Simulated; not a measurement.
# TbO2, r2SCAN: a self-consistent calculation at fixed positions

Program: an electronic-structure code (development build), plane waves with its own PAW datasets. The cell is a known structure type with other elements put in, at an estimated volume. It was generated, and needn't be a real material.

## Input

Lengths are in Å, energies in eV and positions fractional. Keys for the starting density, mixing and convergence are left out.

```yaml
crystal:
  lattice:
    - [0.0, 2.55487989, 2.55487989]
    - [2.55487989, 0.0, 2.55487989]
    - [2.55487989, 2.55487989, 0.0]
  atoms:
    - { symbol: Tb, position: [0.0, 0.0, 0.0], spin: 7.0 }
    - { symbol: O, position: [0.25, 0.25, 0.25] }
    - { symbol: O, position: [0.75, 0.75, 0.75] }
kpoints:
  mp_grid: { grid: [6, 6, 6], shift: [0.0, 0.0, 0.0] }
magnetization:
  spin_polarized: true
scf:
  occupations: { method: fermi_dirac }
hamiltonian:
  pseudopotentials: { kind: paw }
  xc: r2scan
basis:
  ecutwfc: 500
```

## Result

- Free energy: -11098.8293 eV per cell, -3699.6098 eV per atom (its zero depends on the PAW datasets)
- Energy extrapolated to zero smearing: -11098.8280 eV per cell
- Valence electrons: 31
- k-points at the start of the run: 16
- Spin: collinear
- Total spin moment of the cell: about 7.0 μB

Electrons near each atom are the smooth valence density's integral over a sphere (radii in Å: Tb 1.40, O 0.95). The spheres may overlap, only waves up to 11 Å⁻¹ are summed, and the values aren't ionic charges. The spin moments are the program's own, from other spheres that don't overlap.

| Atom | Electrons | Spin moment, μB |
|---|---|---|
| Tb 1 | 17.05 | 6.43 |
| O 2 | 5.82 | 0.25 |
| O 3 | 5.82 | 0.25 |

Long-wave Fourier components of the smooth valence density, as its integral over the cell times exp(-iG·r), in electrons:

| h k l | d, Å | Re | Im |
|---|---|---|---|
| 0 0 1 | 2.950 | 11.3 | 0.00 |
| 0 1 0 | 2.950 | 11.3 | 0.00 |
| 1 0 0 | 2.950 | 11.3 | 0.00 |
| 1 1 1 | 2.950 | 11.3 | 0.00 |
| 0 1 1 | 2.555 | 1.76 | 0.00 |
| 1 0 1 | 2.555 | 1.76 | 0.00 |
| 1 1 0 | 2.555 | 1.76 | 0.00 |
| 0 1 -1 | 1.807 | 11.6 | 0.00 |
| 1 0 -1 | 1.807 | 11.6 | 0.00 |
| 1 1 2 | 1.807 | 11.6 | 0.00 |
| 1 2 1 | 1.807 | 11.6 | 0.00 |
| 1 -1 0 | 1.807 | 11.6 | 0.00 |
| 2 1 1 | 1.807 | 11.6 | 0.00 |
| 0 1 2 | 1.541 | 4.73 | 0.00 |

This state isn't known to be the ground state. An open f shell has many self-consistent states, and a run often ends in a higher one.
